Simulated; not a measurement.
# Ti3O12Ca4, PBE: a self-consistent calculation at fixed positions

Program: an electronic-structure code (development build), plane waves with its own PAW datasets. The cell is a crystal's, with a point defect. It was generated, and needn't be a real material.

## Input

Lengths are in Å, energies in eV and positions fractional. Keys for the starting density, mixing and convergence are left out.

```yaml
crystal:
  lattice:
    - [3.85049224, 3.85049224, 0.0]
    - [-3.85049224, 3.85049224, 0.0]
    - [0.0, 0.0, 7.70098447]
  atoms:
    - { symbol: Ti, position: [0.0, 0.0, 0.5] }
    - { symbol: Ti, position: [0.5, 0.5, 0.0] }
    - { symbol: Ti, position: [0.5, 0.5, 0.5] }
    - { symbol: O, position: [0.25, 0.75, 0.0], spin: 0.6667 }
    - { symbol: O, position: [0.25, 0.75, 0.5] }
    - { symbol: O, position: [0.75, 0.25, 0.0], spin: 0.6667 }
    - { symbol: O, position: [0.75, 0.25, 0.5] }
    - { symbol: O, position: [0.25, 0.25, 0.0], spin: 0.6667 }
    - { symbol: O, position: [0.25, 0.25, 0.5] }
    - { symbol: O, position: [0.75, 0.75, 0.0], spin: 0.6667 }
    - { symbol: O, position: [0.75, 0.75, 0.5] }
    - { symbol: O, position: [0.0, 0.0, 0.25], spin: 0.6667 }
    - { symbol: O, position: [0.0, 0.0, 0.75], spin: 0.6667 }
    - { symbol: O, position: [0.5, 0.5, 0.25] }
    - { symbol: O, position: [0.5, 0.5, 0.75] }
    - { symbol: Ca, position: [0.5, 0.0, 0.25] }
    - { symbol: Ca, position: [0.5, 0.0, 0.75] }
    - { symbol: Ca, position: [0.0, 0.5, 0.25] }
    - { symbol: Ca, position: [0.0, 0.5, 0.75] }
kpoints:
  mp_grid: { grid: [4, 4, 3], shift: [0.0, 0.0, 0.5] }
magnetization:
  spin_polarized: true
scf:
  occupations: { method: fermi_dirac }
hamiltonian:
  pseudopotentials: { kind: paw }
  xc: pbe
basis:
  ecutwfc: 420
```

## Result

- Free energy: -21592.6866 eV per cell, -1136.4572 eV per atom (its zero depends on the PAW datasets)
- Energy extrapolated to zero smearing: -21592.5751 eV per cell
- Valence electrons: 148
- k-points at the start of the run: 12
- Spin: collinear
- Total spin moment of the cell: about 3.9 μB

Electrons near each atom are the smooth valence density's integral over a sphere (radii in Å: Ti 1.40, O 0.95, Ca 1.40). The spheres may overlap, only waves up to 11 Å⁻¹ are summed, and the values aren't ionic charges. The spin moments are the program's own, from other spheres that don't overlap.

| Atom | Electrons | Spin moment, μB |
|---|---|---|
| Ti 1 | 12.35 | -0.04 |
| Ti 2 | 12.38 | -0.07 |
| Ti 3 | 12.34 | -0.02 |
| O 4 | 5.49 | 0.56 |
| O 5 | 5.74 | 0.06 |
| O 6 | 5.49 | 0.56 |
| O 7 | 5.74 | 0.06 |
| O 8 | 5.49 | 0.56 |
| O 9 | 5.74 | 0.06 |
| O 10 | 5.49 | 0.56 |
| O 11 | 5.74 | 0.06 |
| O 12 | 5.50 | 0.48 |
| O 13 | 5.50 | 0.48 |
| O 14 | 5.73 | 0.10 |
| O 15 | 5.73 | 0.10 |
| Ca 16 | 8.34 | -0.01 |
| Ca 17 | 8.34 | -0.01 |
| Ca 18 | 8.34 | -0.01 |
| Ca 19 | 8.34 | -0.01 |

Long-wave Fourier components of the smooth valence density, as its integral over the cell times exp(-iG·r), in electrons:

| h k l | d, Å | Re | Im |
|---|---|---|---|
| 0 0 1 | 7.701 | -10.8 | 0.00 |
| 0 1 0 | 5.445 | -9.83 | 0.00 |
| 1 0 0 | 5.445 | -9.83 | 0.00 |
| 0 1 1 | 4.446 | -9.08 | 0.00 |
| 0 1 -1 | 4.446 | -9.08 | 0.00 |
| 1 0 1 | 4.446 | -9.08 | 0.00 |
| 1 0 -1 | 4.446 | -9.08 | 0.00 |
| 1 1 0 | 3.850 | 19.1 | 0.00 |
| 1 -1 0 | 3.850 | 19.1 | 0.00 |
| 0 0 2 | 3.850 | 19.1 | 0.00 |
| 1 1 1 | 3.444 | -7.85 | 0.00 |
| 1 1 -1 | 3.444 | -7.85 | 0.00 |
| 1 -1 1 | 3.444 | -7.85 | 0.00 |
| 1 -1 -1 | 3.444 | -7.85 | 0.00 |

This state isn't known to be the ground state.
